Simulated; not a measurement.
# Si2Mo2PrC, PBE: a self-consistent calculation at fixed positions

Program: an electronic-structure code (development build), plane waves with its own PAW datasets. The cell is strained, with displaced atoms. It was generated, and needn't be a real material.

## Input

Lengths are in Å, energies in eV and positions fractional. Keys for the starting density, mixing and convergence are left out.

```yaml
crystal:
  lattice:
    - [4.200509, 0.005756, -0.015692]
    - [0.005756, 4.183581, -0.00713]
    - [-0.020144, -0.009153, 5.356287]
  atoms:
    - { symbol: Si, position: [0.494839, 0.507517, 0.289638] }
    - { symbol: Si, position: [0.51828, 0.475421, 0.720734] }
    - { symbol: Mo, position: [0.982525, 0.491763, 0.005186] }
    - { symbol: Mo, position: [0.479055, 0.979023, 0.997249] }
    - { symbol: Pr, position: [0.996458, 0.979554, 0.504312] }
    - { symbol: C, position: [0.009201, 0.985742, 0.00234] }
kpoints:
  mp_grid: { grid: [4, 4, 4], shift: [0.5, 0.0, 0.5] }
magnetization:
  spin_polarized: true
scf:
  occupations: { method: fermi_dirac }
hamiltonian:
  pseudopotentials: { kind: paw }
  xc: pbe
total_charge: 1
basis:
  ecutwfc: 420
```

## Result

- Free energy: -18387.0796 eV per cell, -3064.5133 eV per atom (its zero depends on the PAW datasets)
- Energy extrapolated to zero smearing: -18386.9535 eV per cell
- Valence electrons: 52
- k-points at the start of the run: 32
- Spin: collinear
- Total spin moment of the cell: about 1.8 μB

Electrons near each atom are the smooth valence density's integral over a sphere (radii in Å: Si 1.40, Mo 1.40, Pr 1.40, C 1.06). The spheres may overlap, only waves up to 11 Å⁻¹ are summed, and the values aren't ionic charges. The spin moments are the program's own, from other spheres that don't overlap.

| Atom | Electrons | Spin moment, μB |
|---|---|---|
| Si 1 | 3.58 | -0.01 |
| Si 2 | 3.63 | -0.01 |
| Mo 3 | 12.89 | -0.03 |
| Mo 4 | 12.92 | -0.03 |
| Pr 5 | 10.35 | 1.78 |
| C 6 | 3.98 | -0.01 |

Long-wave Fourier components of the smooth valence density, as its integral over the cell times exp(-iG·r), in electrons:

| h k l | d, Å | Re | Im |
|---|---|---|---|
| 0 0 1 | 5.356 | 15.4 | 0.08 |
| 1 0 0 | 4.200 | 6.99 | -0.03 |
| 0 1 0 | 4.184 | 6.82 | 1.92 |
| 1 0 -1 | 3.317 | -3.04 | -0.20 |
| 0 1 -1 | 3.303 | -3.45 | -0.43 |
| 1 0 1 | 3.293 | -3.33 | -0.80 |
| 0 1 1 | 3.292 | -2.98 | 0.67 |
| 1 1 0 | 2.968 | -4.99 | -2.35 |
| 1 -1 0 | 2.960 | -5.39 | -1.60 |
| 0 0 2 | 2.678 | 18.8 | -0.42 |
| 1 1 -1 | 2.605 | -15.3 | -3.58 |
| 1 -1 -1 | 2.594 | -15.8 | -0.39 |
| 1 1 1 | 2.588 | -15.3 | -3.15 |
| 1 -1 1 | 2.588 | -15.3 | -0.04 |

This state isn't known to be the ground state. An open f shell has many self-consistent states, and a run often ends in a higher one.
